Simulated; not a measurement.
# Li2Ti4O8, PBE +U: a self-consistent calculation at fixed positions

Program: an electronic-structure code (development build), plane waves with its own PAW datasets. The cell is a known structure type with other elements put in, at an estimated volume. It was generated, and needn't be a real material.

## Input

Lengths are in Å, energies in eV and positions fractional. Keys for the starting density, mixing and convergence are left out.

```yaml
crystal:
  lattice:
    - [0.0, 4.21121704, 4.21121704]
    - [4.21121704, 0.0, 4.21121704]
    - [4.21121704, 4.21121704, 0.0]
  atoms:
    - { symbol: Li, position: [0.0, 0.0, 0.0] }
    - { symbol: Li, position: [0.25, 0.25, 0.25] }
    - { symbol: Ti, position: [0.625, 0.625, 0.625], spin: 1.0 }
    - { symbol: Ti, position: [0.125, 0.625, 0.625], spin: 1.0 }
    - { symbol: Ti, position: [0.625, 0.625, 0.125], spin: 1.0 }
    - { symbol: Ti, position: [0.625, 0.125, 0.625], spin: -1.0 }
    - { symbol: O, position: [0.39, 0.39, 0.39] }
    - { symbol: O, position: [0.42, 0.86, 0.86] }
    - { symbol: O, position: [0.39, 0.39, 0.83] }
    - { symbol: O, position: [0.86, 0.42, 0.86] }
    - { symbol: O, position: [0.83, 0.39, 0.39] }
    - { symbol: O, position: [0.86, 0.86, 0.86] }
    - { symbol: O, position: [0.39, 0.83, 0.39] }
    - { symbol: O, position: [0.86, 0.86, 0.42] }
kpoints:
  mp_grid: { grid: [4, 4, 4], shift: [0.0, 0.0, 0.0] }
magnetization:
  spin_polarized: true
scf:
  occupations: { method: methfessel_paxton, width: 0.1102 }
hamiltonian:
  pseudopotentials: { kind: paw }
  xc: pbe
  hubbard:
    projectors: all-electron-ortho-atomic
    sites: [{ species: Ti, l: d, u_eff: 3.24 }]
basis:
  ecutwfc: 420
```

## Result

- Free energy: -14956.4773 eV per cell, -1068.3198 eV per atom (its zero depends on the PAW datasets)
- Energy extrapolated to zero smearing: -14956.4776 eV per cell
- Valence electrons: 102
- k-points at the start of the run: 36 (the crystal's symmetry wasn't imposed)
- Spin: collinear
- Total spin moment of the cell: about 2.0 μB

Electrons near each atom are the smooth valence density's integral over a sphere (radii in Å: Li 1.40, Ti 1.40, O 0.95). The spheres may overlap, only waves up to 11 Å⁻¹ are summed, and the values aren't ionic charges. The spin moments are the program's own, from other spheres that don't overlap.

| Atom | Electrons | Spin moment, μB |
|---|---|---|
| Li 1 | 3.19 | 0.00 |
| Li 2 | 3.19 | 0.00 |
| Ti 3 | 11.89 | 0.44 |
| Ti 4 | 11.83 | 0.24 |
| Ti 5 | 11.83 | 0.24 |
| Ti 6 | 11.92 | 0.54 |
| O 7 | 5.80 | -0.01 |
| O 8 | 5.80 | -0.02 |
| O 9 | 5.80 | -0.02 |
| O 10 | 5.80 | -0.02 |
| O 11 | 5.80 | -0.02 |
| O 12 | 5.80 | -0.01 |
| O 13 | 5.80 | -0.02 |
| O 14 | 5.80 | -0.02 |

Long-wave Fourier components of the smooth valence density, as its integral over the cell times exp(-iG·r), in electrons:

| h k l | d, Å | Re | Im |
|---|---|---|---|
| 0 0 1 | 4.863 | -15.4 | 15.4 |
| 0 1 0 | 4.863 | -15.3 | 15.3 |
| 1 0 0 | 4.863 | -15.4 | 15.4 |
| 1 1 1 | 4.863 | -15.3 | -15.3 |
| 0 1 1 | 4.211 | 0.00 | 0.06 |
| 1 0 1 | 4.211 | 0.00 | -0.14 |
| 1 1 0 | 4.211 | 0.00 | 0.06 |
| 0 1 -1 | 2.978 | 4.99 | 0.00 |
| 1 0 -1 | 2.978 | 5.13 | 0.00 |
| 1 1 2 | 2.978 | 5.01 | 0.00 |
| 1 2 1 | 2.978 | 4.91 | 0.00 |
| 1 -1 0 | 2.978 | 4.99 | 0.00 |
| 2 1 1 | 2.978 | 5.01 | 0.00 |
| 0 1 2 | 2.539 | 9.37 | 9.37 |

This state isn't known to be the ground state.
